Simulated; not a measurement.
# BiTe2Zn, a composed functional: a self-consistent calculation at fixed positions

Program: an electronic-structure code (development build), plane waves with its own PAW datasets. The cell is a known structure type with other elements put in, then strained and with its atoms displaced. It was generated, and needn't be a real material.

## Input

Lengths are in Å, energies in eV and positions fractional. Keys for the starting density, mixing and convergence are left out.

```yaml
crystal:
  lattice:
    - [1.275164, -4.325387, -0.029236]
    - [1.343798, -1.987451, -3.754688]
    - [7.832392, -0.118271, -0.216598]
  atoms:
    - { symbol: Bi, position: [0.478057, 0.511523, 0.488548] }
    - { symbol: Te, position: [0.764318, 0.752256, 0.745757] }
    - { symbol: Te, position: [0.285528, 0.21856, 0.246677] }
    - { symbol: Zn, position: [0.003969, 0.982497, 0.019994] }
kpoints:
  mp_grid: { grid: [5, 5, 3], shift: [0.0, 0.5, 0.5] }
magnetization:
  spin_polarized: false
scf:
  occupations: { method: fermi_dirac, width: 0.0773 }
  lower_state_search: "off"
hamiltonian:
  pseudopotentials: { kind: paw }
  xc: { exchange: r2scan, correlation: pbe }
basis:
  ecutwfc: 500
```

## Result

- Free energy: -29723.1936 eV per cell, -7430.7984 eV per atom (its zero depends on the PAW datasets)
- Energy extrapolated to zero smearing: -29723.1741 eV per cell
- Valence electrons: 59
- k-points at the start of the run: 38
- Spin: not polarised

Electrons near each atom are the smooth valence density's integral over a sphere (radii in Å: Bi 1.40, Te 1.40, Zn 1.40). The spheres may overlap, only waves up to 11 Å⁻¹ are summed, and the values aren't ionic charges.

| Atom | Electrons |
|---|---|
| Bi 1 | 12.67 |
| Te 2 | 14.05 |
| Te 3 | 14.10 |
| Zn 4 | 10.81 |

Long-wave Fourier components of the smooth valence density, as its integral over the cell times exp(-iG·r), in electrons:

| h k l | d, Å | Re | Im |
|---|---|---|---|
| 0 0 1 | 7.303 | -2.13 | -2.30 |
| 1 1 1 | 3.864 | -1.09 | -1.66 |
| 1 0 0 | 3.809 | -1.69 | -1.30 |
| 0 1 0 | 3.719 | 2.07 | 1.90 |
| 0 0 2 | 3.652 | -3.58 | -2.00 |
| 0 1 1 | 3.650 | -3.00 | -2.66 |
| 1 1 0 | 3.642 | -3.21 | 2.81 |
| 1 0 1 | 3.615 | -3.26 | 3.42 |
| 1 1 2 | 3.227 | 36.7 | -0.04 |
| 1 0 -1 | 3.181 | 36.2 | -2.12 |
| 0 1 -1 | 3.056 | 35.0 | 2.13 |
| 0 1 2 | 2.945 | -1.23 | -1.98 |
| 1 1 -1 | 2.871 | 1.31 | 1.69 |
| 1 0 2 | 2.868 | 2.02 | -4.46 |

This state isn't known to be the ground state.
